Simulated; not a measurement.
# CsCd4Ge3, PBE: a self-consistent calculation at fixed positions

Program: an electronic-structure code (development build), plane waves with its own PAW datasets. The cell is a known structure type with other elements put in, at an estimated volume. It was generated, and needn't be a real material.

## Input

Lengths are in Å, energies in eV and positions fractional. Keys for the starting density, mixing and convergence are left out.

```yaml
crystal:
  lattice:
    - [4.445655, 0.0, 0.0]
    - [0.0, 4.445655, 0.0]
    - [0.0, 0.0, 10.659098]
  atoms:
    - { symbol: Cs, position: [0.0, 0.0, 0.5] }
    - { symbol: Cd, position: [0.0, 0.5, 0.16323] }
    - { symbol: Cd, position: [0.5, 0.0, 0.16323] }
    - { symbol: Cd, position: [0.0, 0.5, 0.83677] }
    - { symbol: Cd, position: [0.5, 0.0, 0.83677] }
    - { symbol: Ge, position: [0.5, 0.5, 0.3015] }
    - { symbol: Ge, position: [0.5, 0.5, 0.6985] }
    - { symbol: Ge, position: [0.0, 0.0, 0.0] }
kpoints:
  mp_grid: { grid: [4, 4, 2], shift: [0.5, 0.5, 0.5] }
magnetization:
  spin_polarized: false
scf:
  occupations: { method: fermi_dirac }
  lower_state_search: "off"
hamiltonian:
  pseudopotentials: { kind: paw }
  xc: pbe
basis:
  ecutwfc: 420
```

## Result

- Free energy: -51572.9188 eV per cell, -6446.6148 eV per atom (its zero depends on the PAW datasets)
- Energy extrapolated to zero smearing: -51572.8279 eV per cell
- Valence electrons: 131
- k-points at the start of the run: 3
- Spin: not polarised

Electrons near each atom are the smooth valence density's integral over a sphere (radii in Å: Cs 1.40, Cd 1.40, Ge 1.40). The spheres may overlap, only waves up to 11 Å⁻¹ are summed, and the values aren't ionic charges.

| Atom | Electrons |
|---|---|
| Cs 1 | 6.69 |
| Cd 2 | 18.82 |
| Cd 3 | 18.82 |
| Cd 4 | 18.82 |
| Cd 5 | 18.82 |
| Ge 6 | 12.87 |
| Ge 7 | 12.87 |
| Ge 8 | 12.88 |

Long-wave Fourier components of the smooth valence density, as its integral over the cell times exp(-iG·r), in electrons:

| h k l | d, Å | Re | Im |
|---|---|---|---|
| 0 0 1 | 10.659 | 36.8 | 0.00 |
| 0 0 2 | 5.330 | -33.4 | 0.00 |
| 0 1 0 | 4.446 | -6.46 | 0.00 |
| 1 0 0 | 4.446 | -6.46 | 0.00 |
| 0 1 1 | 4.103 | 13.6 | 0.00 |
| 0 1 -1 | 4.103 | 13.6 | 0.00 |
| 1 0 1 | 4.103 | 13.6 | 0.00 |
| 1 0 -1 | 4.103 | 13.6 | 0.00 |
| 0 0 3 | 3.553 | -35.3 | 0.00 |
| 0 1 2 | 3.414 | 30.6 | 0.00 |
| 0 1 -2 | 3.414 | 30.6 | 0.00 |
| 1 0 2 | 3.414 | 30.6 | 0.00 |
| 1 0 -2 | 3.414 | 30.6 | 0.00 |
| 1 1 0 | 3.144 | -22.4 | 0.00 |

This state isn't known to be the ground state.
